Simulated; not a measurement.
# Co6Ge6Nd, r2SCAN: a self-consistent calculation at fixed positions

Program: an electronic-structure code (development build), plane waves with its own PAW datasets. The cell is a known structure type with other elements put in, at an estimated volume. It was generated, and needn't be a real material.

## Input

Lengths are in Å, energies in eV and positions fractional. Keys for the starting density, mixing and convergence are left out.

```yaml
crystal:
  lattice:
    - [5.264225, 0.0, 0.0]
    - [-2.632112, 4.558956, 0.0]
    - [0.0, 0.0, 8.060062]
  atoms:
    - { symbol: Co, position: [0.5, 0.0, 0.2498] }
    - { symbol: Co, position: [0.5, 0.5, 0.2498] }
    - { symbol: Co, position: [0.0, 0.5, 0.2498] }
    - { symbol: Co, position: [0.0, 0.5, 0.7502] }
    - { symbol: Co, position: [0.5, 0.5, 0.7502] }
    - { symbol: Co, position: [0.5, 0.0, 0.7502] }
    - { symbol: Ge, position: [0.0, 0.0, 0.3343] }
    - { symbol: Ge, position: [0.0, 0.0, 0.6657] }
    - { symbol: Ge, position: [0.3333, 0.6667, 0.5] }
    - { symbol: Ge, position: [0.6666, 0.3333, 0.5] }
    - { symbol: Nd, position: [0.0, 0.0, 0.0] }
    - { symbol: Ge, position: [0.3333, 0.6667, 0.0] }
    - { symbol: Ge, position: [0.6666, 0.3333, 0.0] }
kpoints:
  mp_grid: { grid: [4, 4, 3], shift: [0.0, 0.0, 0.5] }
magnetization:
  spin_polarized: false
scf:
  occupations: { method: fermi_dirac }
  lower_state_search: standard
hamiltonian:
  pseudopotentials: { kind: paw }
  xc: r2scan
basis:
  ecutwfc: 500
```

## Result

- Free energy: -63950.3213 eV per cell, -4919.2555 eV per atom (its zero depends on the PAW datasets)
- Energy extrapolated to zero smearing: -63950.0572 eV per cell
- Valence electrons: 200
- k-points at the start of the run: 14
- Spin: not polarised

Electrons near each atom are the smooth valence density's integral over a sphere (radii in Å: Co 1.39, Ge 1.40, Nd 1.40). The spheres may overlap, only waves up to 11 Å⁻¹ are summed, and the values aren't ionic charges.

| Atom | Electrons |
|---|---|
| Co 1 | 16.82 |
| Co 2 | 16.82 |
| Co 3 | 16.82 |
| Co 4 | 16.82 |
| Co 5 | 16.82 |
| Co 6 | 16.82 |
| Ge 7 | 12.94 |
| Ge 8 | 12.94 |
| Ge 9 | 13.02 |
| Ge 10 | 13.02 |
| Nd 11 | 11.66 |
| Ge 12 | 13.17 |
| Ge 13 | 13.17 |

Long-wave Fourier components of the smooth valence density, as its integral over the cell times exp(-iG·r), in electrons:

| h k l | d, Å | Re | Im |
|---|---|---|---|
| 0 0 1 | 8.060 | -0.76 | 0.00 |
| 0 1 0 | 4.559 | -19.8 | 0.00 |
| 1 0 0 | 4.559 | -19.8 | -0.01 |
| 1 -1 0 | 4.559 | -19.8 | -0.01 |
| 0 0 2 | 4.030 | -43.3 | 0.00 |
| 0 1 1 | 3.968 | -2.50 | 0.00 |
| 0 1 -1 | 3.968 | -2.50 | 0.00 |
| 1 0 1 | 3.968 | -2.50 | 0.00 |
| 1 0 -1 | 3.968 | -2.50 | 0.00 |
| 1 -1 1 | 3.968 | -2.50 | 0.00 |
| 1 -1 -1 | 3.968 | -2.50 | 0.00 |
| 0 1 2 | 3.019 | 3.01 | 0.00 |
| 0 1 -2 | 3.019 | 3.01 | 0.00 |
| 1 0 2 | 3.019 | 3.00 | -0.01 |

This state isn't known to be the ground state.
